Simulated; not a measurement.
# Na3Al6, HSE06: a self-consistent calculation at fixed positions

Program: an electronic-structure code (development build), plane waves with its own PAW datasets. The cell is a known structure type with other elements put in, then strained and with its atoms displaced. It was generated, and needn't be a real material.

## Input

Lengths are in Å, energies in eV and positions fractional. Keys for the starting density, mixing and convergence are left out.

```yaml
crystal:
  lattice:
    - [4.817087, -0.035104, 0.044182]
    - [-2.438945, 4.285477, -0.025141]
    - [0.061544, -0.004905, 6.76665]
  atoms:
    - { symbol: Na, position: [0.478132, 0.500913, 0.160217] }
    - { symbol: Na, position: [0.987715, 0.509833, 0.845496] }
    - { symbol: Na, position: [0.527587, 0.02475, 0.506296] }
    - { symbol: Al, position: [0.839512, 0.182328, 0.148437] }
    - { symbol: Al, position: [0.690788, 0.840728, 0.816743] }
    - { symbol: Al, position: [0.837687, 0.665967, 0.498281] }
    - { symbol: Al, position: [0.168937, 0.78398, 0.145004] }
    - { symbol: Al, position: [0.326186, 0.153819, 0.835745] }
    - { symbol: Al, position: [0.201562, 0.37744, 0.495703] }
kpoints:
  mp_grid: { grid: [3, 3, 2], shift: [0, 0, 0] }
magnetization:
  spin_polarized: false
scf:
  occupations: { method: fermi_dirac }
hamiltonian:
  pseudopotentials: { kind: paw }
  xc: hse06
basis:
  ecutwfc: 420
```

## Result

The hybrid ran on the mesh above. Its free energy and density were then corrected to a 4×4×3 mesh, by adding the change that a PBE run showed between the two meshes.

- Free energy: -7680.2959 eV per cell, -853.3662 eV per atom (its zero depends on the PAW datasets)
- Valence electrons: 45
- k-points at the start of the run: 10
- Spin: not polarised

Electrons near each atom are the smooth valence density's integral over a sphere (radii in Å: Na 1.40, Al 1.40). The spheres may overlap, only waves up to 11 Å⁻¹ are summed, and the values aren't ionic charges.

| Atom | Electrons |
|---|---|
| Na 1 | 8.87 |
| Na 2 | 8.95 |
| Na 3 | 8.80 |
| Al 4 | 2.19 |
| Al 5 | 2.23 |
| Al 6 | 2.20 |
| Al 7 | 2.24 |
| Al 8 | 2.19 |
| Al 9 | 2.15 |

Long-wave Fourier components of the smooth valence density, as its integral over the cell times exp(-iG·r), in electrons:

| h k l | d, Å | Re | Im |
|---|---|---|---|
| 0 0 1 | 6.766 | 1.12 | 0.48 |
| 0 1 0 | 4.268 | -6.98 | -0.29 |
| 1 -1 0 | 4.221 | -6.65 | 0.32 |
| 1 0 0 | 4.169 | -6.00 | 0.74 |
| 0 1 -1 | 3.612 | -12.6 | 0.24 |
| 1 -1 1 | 3.608 | 7.56 | -10.4 |
| 0 1 1 | 3.607 | -13.2 | 2.12 |
| 1 0 1 | 3.574 | 5.26 | 8.64 |
| 1 -1 -1 | 3.554 | 3.88 | 10.0 |
| 1 0 -1 | 3.525 | 8.14 | -11.5 |
| 0 0 2 | 3.383 | 1.69 | -0.54 |
| 1 -1 2 | 2.661 | -4.84 | -10.4 |
| 0 1 -2 | 2.653 | 11.0 | -0.59 |
| 0 1 2 | 2.649 | 10.3 | -1.66 |

This state isn't known to be the ground state.
